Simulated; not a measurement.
# TiNaK2F6, r2SCAN +U: a self-consistent calculation at fixed positions

Program: an electronic-structure code (development build), plane waves with its own PAW datasets. The cell is a known structure type with other elements put in, at an estimated volume. It was generated, and needn't be a real material.

## Input

Lengths are in Å, energies in eV and positions fractional. Keys for the starting density, mixing and convergence are left out.

```yaml
crystal:
  lattice:
    - [0.0, 4.28975912, 4.28975912]
    - [4.28975912, 0.0, 4.28975912]
    - [4.28975912, 4.28975912, 0.0]
  atoms:
    - { symbol: Ti, position: [0.0, 0.0, 0.0], spin: 1.0 }
    - { symbol: Na, position: [0.5, 0.5, 0.5] }
    - { symbol: K, position: [0.25, 0.25, 0.25] }
    - { symbol: K, position: [0.75, 0.75, 0.75] }
    - { symbol: F, position: [0.769245887, 0.230754113, 0.230754113] }
    - { symbol: F, position: [0.230754113, 0.769245887, 0.769245887] }
    - { symbol: F, position: [0.230754113, 0.769245887, 0.230754113] }
    - { symbol: F, position: [0.769245887, 0.230754113, 0.769245887] }
    - { symbol: F, position: [0.230754113, 0.230754113, 0.769245887] }
    - { symbol: F, position: [0.769245887, 0.769245887, 0.230754113] }
kpoints:
  mp_grid: { grid: [4, 4, 4], shift: [0.0, 0.0, 0.0] }
magnetization:
  spin_polarized: true
scf:
  occupations: { method: fermi_dirac }
hamiltonian:
  pseudopotentials: { kind: paw }
  xc: r2scan
  hubbard:
    projectors: all-electron-ortho-atomic
    sites: [{ species: Ti, l: d, u_eff: 4.02 }]
basis:
  ecutwfc: 500
```

## Result

- Free energy: -11950.4485 eV per cell, -1195.0448 eV per atom (its zero depends on the PAW datasets)
- Energy extrapolated to zero smearing: -11950.4485 eV per cell
- Valence electrons: 81
- k-points at the start of the run: 36 (the crystal's symmetry wasn't imposed)
- Spin: collinear
- Total spin moment of the cell: about 1.0 μB

Electrons near each atom are the smooth valence density's integral over a sphere (radii in Å: Ti 1.40, Na 1.40, K 1.40, F 0.96). The spheres may overlap, only waves up to 11 Å⁻¹ are summed, and the values aren't ionic charges. The spin moments are the program's own, from other spheres that don't overlap.

| Atom | Electrons | Spin moment, μB |
|---|---|---|
| Ti 1 | 11.46 | 0.73 |
| Na 2 | 8.38 | 0.00 |
| K 3 | 7.78 | 0.00 |
| K 4 | 7.78 | 0.00 |
| F 5 | 6.76 | 0.01 |
| F 6 | 6.76 | 0.01 |
| F 7 | 6.76 | 0.00 |
| F 8 | 6.76 | 0.00 |
| F 9 | 6.76 | 0.00 |
| F 10 | 6.76 | 0.00 |

Eigenvalues of the Hubbard occupation matrices (spin up; spin down):

- Ti 1 3d: 0.08 0.09 0.17 0.18 0.99; 0.07 0.08 0.08 0.16 0.17

Long-wave Fourier components of the smooth valence density, as its integral over the cell times exp(-iG·r), in electrons:

| h k l | d, Å | Re | Im |
|---|---|---|---|
| 0 0 1 | 4.953 | 6.32 | 0.00 |
| 0 1 0 | 4.953 | 6.32 | 0.00 |
| 1 0 0 | 4.953 | 6.36 | 0.00 |
| 1 1 1 | 4.953 | 6.36 | 0.00 |
| 0 1 1 | 4.290 | 16.4 | 0.00 |
| 1 0 1 | 4.290 | 16.5 | 0.00 |
| 1 1 0 | 4.290 | 16.5 | 0.00 |
| 0 1 -1 | 3.033 | 13.5 | 0.00 |
| 1 0 -1 | 3.033 | 13.5 | 0.00 |
| 1 1 2 | 3.033 | 13.5 | 0.00 |
| 1 -1 0 | 3.033 | 13.5 | 0.00 |
| 1 2 1 | 3.033 | 13.5 | 0.00 |
| 2 1 1 | 3.033 | 13.7 | 0.00 |
| 0 1 2 | 2.587 | -1.12 | 0.00 |

This state isn't known to be the ground state.
